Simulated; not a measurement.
# Re4Y4Sr4, a composed functional +U: a self-consistent calculation at fixed positions

Program: an electronic-structure code (development build), plane waves with its own PAW datasets. The cell is a known structure type with other elements put in, at an estimated volume. It was generated, and needn't be a real material.

## Input

Lengths are in Å, energies in eV and positions fractional. Keys for the starting density, mixing and convergence are left out.

```yaml
crystal:
  lattice:
    - [8.001866, 0.0, 0.0]
    - [0.0, 4.910776, 0.0]
    - [0.0, 0.0, 9.202954]
  atoms:
    - { symbol: Re, position: [0.2619, 0.25, 0.3898] }
    - { symbol: Re, position: [0.2381, 0.75, 0.8898] }
    - { symbol: Re, position: [0.7619, 0.25, 0.1102] }
    - { symbol: Re, position: [0.7381, 0.75, 0.6102] }
    - { symbol: "Y", position: [0.1507, 0.25, 0.0708] }
    - { symbol: "Y", position: [0.3493, 0.75, 0.5708] }
    - { symbol: "Y", position: [0.6507, 0.25, 0.4292] }
    - { symbol: "Y", position: [0.8493, 0.75, 0.9292] }
    - { symbol: Sr, position: [0.0215, 0.25, 0.6811] }
    - { symbol: Sr, position: [0.4785, 0.75, 0.1811] }
    - { symbol: Sr, position: [0.5215, 0.25, 0.8189] }
    - { symbol: Sr, position: [0.9785, 0.75, 0.3189] }
kpoints:
  mp_grid: { grid: [3, 4, 2], shift: [0.0, 0.0, 0.5] }
magnetization:
  spin_polarized: false
scf:
  occupations: { method: fermi_dirac, width: 0.0848 }
  lower_state_search: "off"
hamiltonian:
  pseudopotentials: { kind: paw }
  xc: { exchange: { pbe: 0.49, slater: 0.51 }, correlation: pbesol }
  hubbard:
    projectors: all-electron-ortho-atomic
    sites: [{ species: Re, l: d, u: 2.68, j: 0.53 }]
basis:
  ecutwfc: 420
```

## Result

- Free energy: -71840.6483 eV per cell, -5986.7207 eV per atom (its zero depends on the PAW datasets)
- Energy extrapolated to zero smearing: -71840.4352 eV per cell
- Valence electrons: 144
- k-points at the start of the run: 6
- Spin: not polarised

Electrons near each atom are the smooth valence density's integral over a sphere (radii in Å: Re 1.40, Y 1.40, Sr 1.40). The spheres may overlap, only waves up to 11 Å⁻¹ are summed, and the values aren't ionic charges.

| Atom | Electrons |
|---|---|
| Re 1 | 13.44 |
| Re 2 | 13.44 |
| Re 3 | 13.44 |
| Re 4 | 13.44 |
| Y 5 | 8.88 |
| Y 6 | 8.88 |
| Y 7 | 8.88 |
| Y 8 | 8.88 |
| Sr 9 | 8.06 |
| Sr 10 | 8.06 |
| Sr 11 | 8.06 |
| Sr 12 | 8.06 |

Eigenvalues of the Hubbard occupation matrices (for one spin):

- Re 1 5d: 0.55 0.59 0.71 0.73 0.75
- Re 2 5d: 0.55 0.59 0.71 0.73 0.75
- Re 3 5d: 0.55 0.59 0.71 0.73 0.75
- Re 4 5d: 0.55 0.59 0.71 0.73 0.75

Long-wave Fourier components of the smooth valence density, as its integral over the cell times exp(-iG·r), in electrons:

| h k l | d, Å | Re | Im |
|---|---|---|---|
| 1 0 1 | 6.038 | 8.49 | 0.00 |
| 1 0 -1 | 6.038 | 8.49 | 0.00 |
| 0 0 2 | 4.601 | 10.2 | 0.00 |
| 0 1 1 | 4.332 | -17.4 | 0.00 |
| 0 1 -1 | 4.332 | 17.4 | 0.00 |
| 2 0 0 | 4.001 | -27.0 | 0.00 |
| 1 0 2 | 3.989 | 21.8 | 0.00 |
| 1 0 -2 | 3.989 | -21.8 | 0.00 |
| 1 1 1 | 3.810 | 13.4 | 0.00 |
| 1 1 -1 | 3.810 | 13.4 | 0.00 |
| 1 -1 1 | 3.810 | -13.4 | 0.00 |
| 1 -1 -1 | 3.810 | -13.4 | 0.00 |
| 2 0 1 | 3.669 | -0.98 | 0.00 |
| 2 0 -1 | 3.669 | 0.98 | 0.00 |

This state isn't known to be the ground state.
